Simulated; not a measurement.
# PbSiS4Li2, Hartree-Fock: a self-consistent calculation at fixed positions

Program: an electronic-structure code (development build), plane waves with its own PAW datasets. The cell is a known structure type with other elements put in, at an estimated volume. It was generated, and needn't be a real material.

## Input

Lengths are in Å, energies in eV and positions fractional. Keys for the starting density, mixing and convergence are left out.

```yaml
crystal:
  lattice:
    - [-3.227856, 3.227856, 3.840478]
    - [3.227856, -3.227856, 3.840478]
    - [3.227856, 3.227856, -3.840478]
  atoms:
    - { symbol: Pb, position: [0.0, 0.0, 0.0] }
    - { symbol: Si, position: [0.5, 0.5, 0.0] }
    - { symbol: S, position: [0.4654, 0.4654, 0.606] }
    - { symbol: S, position: [0.5346, 0.1406, 0.0] }
    - { symbol: S, position: [0.8594, 0.8594, 0.394] }
    - { symbol: S, position: [0.1406, 0.5346, 0.0] }
    - { symbol: Li, position: [0.75, 0.25, 0.5] }
    - { symbol: Li, position: [0.25, 0.75, 0.5] }
kpoints:
  mp_grid: { grid: [2, 2, 2], shift: [0, 0, 0] }
magnetization:
  spin_polarized: false
scf:
  occupations: { method: gaussian, width: 0.045 }
hamiltonian:
  pseudopotentials: { kind: paw }
  xc: hf
basis:
  ecutwfc: 420
```

## Result

The hybrid ran on the mesh above. Its free energy and density were then corrected to a 4×4×4 mesh, by adding the change that a PBE run showed between the two meshes.

- Free energy: -16362.1295 eV per cell, -2045.2662 eV per atom (its zero depends on the PAW datasets)
- Valence electrons: 48
- k-points at the start of the run: 4
- Spin: not polarised

Electrons near each atom are the smooth valence density's integral over a sphere (radii in Å: Pb 1.40, Si 1.40, S 1.32, Li 1.40). The spheres may overlap, only waves up to 11 Å⁻¹ are summed, and the values aren't ionic charges.

| Atom | Electrons |
|---|---|
| Pb 1 | 11.68 |
| Si 2 | 3.74 |
| S 3 | 5.50 |
| S 4 | 5.50 |
| S 5 | 5.50 |
| S 6 | 5.50 |
| Li 7 | 2.88 |
| Li 8 | 2.88 |

Long-wave Fourier components of the smooth valence density, as its integral over the cell times exp(-iG·r), in electrons:

| h k l | d, Å | Re | Im |
|---|---|---|---|
| 1 0 0 | 4.942 | 5.16 | 0.00 |
| 0 1 0 | 4.942 | 5.16 | 0.00 |
| 0 1 -1 | 4.942 | 5.16 | 0.00 |
| 1 0 -1 | 4.942 | 5.16 | 0.00 |
| 0 0 1 | 4.565 | 9.51 | 0.00 |
| 1 -1 0 | 4.565 | 9.51 | 0.00 |
| 1 1 -1 | 3.841 | -0.26 | 0.00 |
| 1 -1 1 | 3.228 | 3.39 | 0.00 |
| 1 -1 -1 | 3.228 | 3.39 | 0.00 |
| 1 1 0 | 2.939 | 11.4 | 8.34 |
| 0 2 -1 | 2.939 | 11.4 | -8.34 |
| 1 1 -2 | 2.939 | 11.4 | 8.34 |
| 2 0 -1 | 2.939 | 11.4 | -8.34 |
| 1 0 1 | 2.703 | 7.23 | -4.53 |

This state isn't known to be the ground state.
